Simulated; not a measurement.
# F6CaPb, PBE: a self-consistent calculation at fixed positions

Program: an electronic-structure code (development build), plane waves with its own PAW datasets. The cell is strained, with displaced atoms. It was generated, and needn't be a real material.

## Input

Lengths are in Å, energies in eV and positions fractional. Keys for the starting density, mixing and convergence are left out.

```yaml
crystal:
  lattice:
    - [-0.007004, 4.174009, 4.281785]
    - [4.292891, -0.011829, 4.28661]
    - [4.358818, 4.244761, -0.077756]
  atoms:
    - { symbol: F, position: [0.745067, 0.244944, 0.276407] }
    - { symbol: F, position: [0.232473, 0.76288, 0.252367] }
    - { symbol: F, position: [0.252755, 0.773835, 0.739878] }
    - { symbol: F, position: [0.721967, 0.252621, 0.757197] }
    - { symbol: F, position: [0.240896, 0.257233, 0.741593] }
    - { symbol: F, position: [0.76294, 0.749954, 0.25651] }
    - { symbol: Ca, position: [0.509401, 0.489007, 0.483423] }
    - { symbol: Pb, position: [0.032228, 0.990491, 0.981338] }
kpoints:
  mp_grid: { grid: [4, 4, 4], shift: [0.0, 0.5, 0.0] }
magnetization:
  spin_polarized: false
scf:
  occupations: { method: fermi_dirac }
  lower_state_search: "off"
hamiltonian:
  pseudopotentials: { kind: paw }
  xc: pbe
basis:
  ecutwfc: 420
```

## Result

- Free energy: -18577.1487 eV per cell, -2322.1436 eV per atom (its zero depends on the PAW datasets)
- Energy extrapolated to zero smearing: -18577.1487 eV per cell
- Valence electrons: 66
- k-points at the start of the run: 32
- Spin: not polarised

Electrons near each atom are the smooth valence density's integral over a sphere (radii in Å: F 0.96, Ca 1.40, Pb 1.40). The spheres may overlap, only waves up to 11 Å⁻¹ are summed, and the values aren't ionic charges.

| Atom | Electrons |
|---|---|
| F 1 | 6.69 |
| F 2 | 6.73 |
| F 3 | 6.71 |
| F 4 | 6.68 |
| F 5 | 6.70 |
| F 6 | 6.66 |
| Ca 7 | 8.96 |
| Pb 8 | 12.06 |

Long-wave Fourier components of the smooth valence density, as its integral over the cell times exp(-iG·r), in electrons:

| h k l | d, Å | Re | Im |
|---|---|---|---|
| 0 0 1 | 5.034 | 0.84 | 0.43 |
| 0 1 0 | 4.933 | 4.07 | -0.06 |
| 1 0 0 | 4.923 | 2.72 | -1.55 |
| 1 1 1 | 4.915 | 3.36 | -1.16 |
| 0 1 1 | 4.329 | 29.1 | 3.10 |
| 1 1 0 | 4.322 | 29.1 | -0.30 |
| 1 0 1 | 4.214 | 28.9 | -2.55 |
| 1 0 -1 | 3.084 | 1.63 | -1.87 |
| 0 1 -1 | 3.047 | 1.88 | -0.20 |
| 1 1 2 | 3.040 | 1.99 | 3.03 |
| 1 2 1 | 3.033 | 2.18 | 3.84 |
| 1 -1 0 | 2.999 | 1.91 | -5.37 |
| 2 1 1 | 2.989 | 2.19 | -4.22 |
| 0 1 2 | 2.630 | 2.00 | 0.28 |

This state isn't known to be the ground state.
